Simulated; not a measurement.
# O6VSr2Ni, r2SCAN: a self-consistent calculation at fixed positions

Program: an electronic-structure code (development build), plane waves with its own PAW datasets. The cell is a known structure type with other elements put in, then strained and with its atoms displaced. It was generated, and needn't be a real material.

## Input

Lengths are in Å, energies in eV and positions fractional. Keys for the starting density, mixing and convergence are left out.

```yaml
crystal:
  lattice:
    - [-0.068462, 3.938096, 3.933057]
    - [3.896791, -0.046102, 3.910697]
    - [3.853148, 3.872094, -0.002459]
  atoms:
    - { symbol: O, position: [0.735592, 0.240075, 0.269314] }
    - { symbol: O, position: [0.265683, 0.754084, 0.239741] }
    - { symbol: O, position: [0.271956, 0.733251, 0.760145] }
    - { symbol: O, position: [0.740973, 0.260015, 0.765752] }
    - { symbol: O, position: [0.235914, 0.265442, 0.739942] }
    - { symbol: O, position: [0.744492, 0.747905, 0.262219] }
    - { symbol: V, position: [0.987774, 0.03059, 0.984809] }
    - { symbol: Sr, position: [0.262373, 0.281514, 0.235416] }
    - { symbol: Sr, position: [0.774407, 0.73246, 0.735559] }
    - { symbol: Ni, position: [0.510304, 0.50086, 0.498165] }
kpoints:
  mp_grid: { grid: [4, 4, 4], shift: [0.5, 0.5, 0.5] }
magnetization:
  spin_polarized: false
scf:
  occupations: { method: fermi_dirac, width: 0.0253 }
  lower_state_search: "off"
hamiltonian:
  pseudopotentials: { kind: paw }
  xc: r2scan
basis:
  ecutwfc: 500
```

## Result

- Free energy: -19292.2447 eV per cell, -1929.2245 eV per atom (its zero depends on the PAW datasets)
- Energy extrapolated to zero smearing: -19292.2384 eV per cell
- Valence electrons: 87
- k-points at the start of the run: 32
- Spin: not polarised

Electrons near each atom are the smooth valence density's integral over a sphere (radii in Å: O 0.95, V 1.40, Sr 1.40, Ni 1.38). The spheres may overlap, only waves up to 11 Å⁻¹ are summed, and the values aren't ionic charges.

| Atom | Electrons |
|---|---|
| O 1 | 5.69 |
| O 2 | 5.64 |
| O 3 | 5.66 |
| O 4 | 5.72 |
| O 5 | 5.69 |
| O 6 | 5.67 |
| V 7 | 12.99 |
| Sr 8 | 8.05 |
| Sr 9 | 8.04 |
| Ni 10 | 18.37 |

Long-wave Fourier components of the smooth valence density, as its integral over the cell times exp(-iG·r), in electrons:

| h k l | d, Å | Re | Im |
|---|---|---|---|
| 1 0 0 | 4.587 | -6.59 | 1.73 |
| 0 1 0 | 4.552 | -8.61 | -1.63 |
| 0 0 1 | 4.485 | -5.53 | 0.73 |
| 1 1 1 | 4.481 | -2.36 | 0.55 |
| 1 0 1 | 3.927 | 22.2 | 0.92 |
| 1 1 0 | 3.923 | 22.5 | -0.49 |
| 0 1 1 | 3.908 | 22.5 | -2.45 |
| 1 -1 0 | 2.811 | 20.2 | 2.32 |
| 2 1 1 | 2.782 | 20.1 | -2.92 |
| 1 0 -1 | 2.777 | 20.1 | -4.08 |
| 0 1 -1 | 2.768 | 19.8 | -1.51 |
| 1 2 1 | 2.760 | 19.6 | -4.63 |
| 1 1 2 | 2.731 | 20.1 | 2.13 |
| 2 0 1 | 2.390 | -5.75 | 3.47 |

This state isn't known to be the ground state.
